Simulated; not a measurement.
# O6Be4P, LDA: a self-consistent calculation at fixed positions

Program: an electronic-structure code (development build), plane waves with its own PAW datasets. The cell is a crystal's, with a point defect. It was generated, and needn't be a real material.

## Input

Lengths are in Å, energies in eV and positions fractional. Keys for the starting density, mixing and convergence are left out.

```yaml
crystal:
  lattice:
    - [-0.079682, 3.680855, 3.618961]
    - [3.658506, -0.099229, 3.638508]
    - [3.592094, 3.633991, -0.032818]
  atoms:
    - { symbol: O, position: [0.751993, 0.782385, 0.736116] }
    - { symbol: O, position: [0.735125, 0.270764, 0.210964] }
    - { symbol: O, position: [0.796216, 0.215605, 0.753757] }
    - { symbol: O, position: [0.259603, 0.766132, 0.70659] }
    - { symbol: O, position: [0.296743, 0.749571, 0.220945] }
    - { symbol: O, position: [0.742494, 0.762159, 0.226325] }
    - { symbol: Be, position: [0.628668, 0.621213, 0.652615] }
    - { symbol: Be, position: [0.098629, 0.636329, 0.607234] }
    - { symbol: Be, position: [0.646851, 0.651405, 0.108239] }
    - { symbol: Be, position: [0.602322, 0.161961, 0.584986] }
    - { symbol: P, position: [0.030007, 0.035958, 0.952201] }
kpoints:
  mp_grid: { grid: [4, 4, 4], shift: [0.0, 0.0, 0.0] }
magnetization:
  spin_polarized: false
scf:
  occupations: { method: fermi_dirac, width: 0.0129 }
  lower_state_search: "off"
hamiltonian:
  pseudopotentials: { kind: paw }
  xc: lda
total_charge: 2
basis:
  ecutwfc: 420
```

## Result

- Free energy: -4424.5207 eV per cell, -402.2292 eV per atom (its zero depends on the PAW datasets)
- Energy extrapolated to zero smearing: -4424.5189 eV per cell
- Valence electrons: 47
- k-points at the start of the run: 36
- Spin: not polarised

Electrons near each atom are the smooth valence density's integral over a sphere (radii in Å: O 0.95, Be 1.31, P 1.39). The spheres may overlap, only waves up to 11 Å⁻¹ are summed, and the values aren't ionic charges.

| Atom | Electrons |
|---|---|
| O 1 | 5.95 |
| O 2 | 5.66 |
| O 3 | 5.74 |
| O 4 | 5.60 |
| O 5 | 5.59 |
| O 6 | 5.62 |
| Be 7 | 4.08 |
| Be 8 | 4.00 |
| Be 9 | 6.49 |
| Be 10 | 3.19 |
| P 11 | 5.79 |

Long-wave Fourier components of the smooth valence density, as its integral over the cell times exp(-iG·r), in electrons:

| h k l | d, Å | Re | Im |
|---|---|---|---|
| 0 1 0 | 4.310 | 3.64 | 11.4 |
| 1 0 0 | 4.280 | 0.41 | 11.6 |
| 0 0 1 | 4.209 | 2.46 | 1.89 |
| 1 1 1 | 4.159 | 0.62 | -1.55 |
| 1 0 1 | 3.705 | 1.51 | 5.69 |
| 0 1 1 | 3.663 | 1.56 | 1.55 |
| 1 1 0 | 3.645 | 11.2 | -2.55 |
| 1 -1 0 | 2.658 | -6.07 | 3.29 |
| 0 1 -1 | 2.617 | 0.61 | -3.88 |
| 1 0 -1 | 2.589 | 0.58 | -1.51 |
| 2 1 1 | 2.580 | 1.56 | 2.76 |
| 1 2 1 | 2.579 | 0.93 | -2.31 |
| 1 1 2 | 2.554 | -6.37 | -1.51 |
| 1 -1 1 | 2.261 | -0.89 | 0.45 |

This state isn't known to be the ground state.
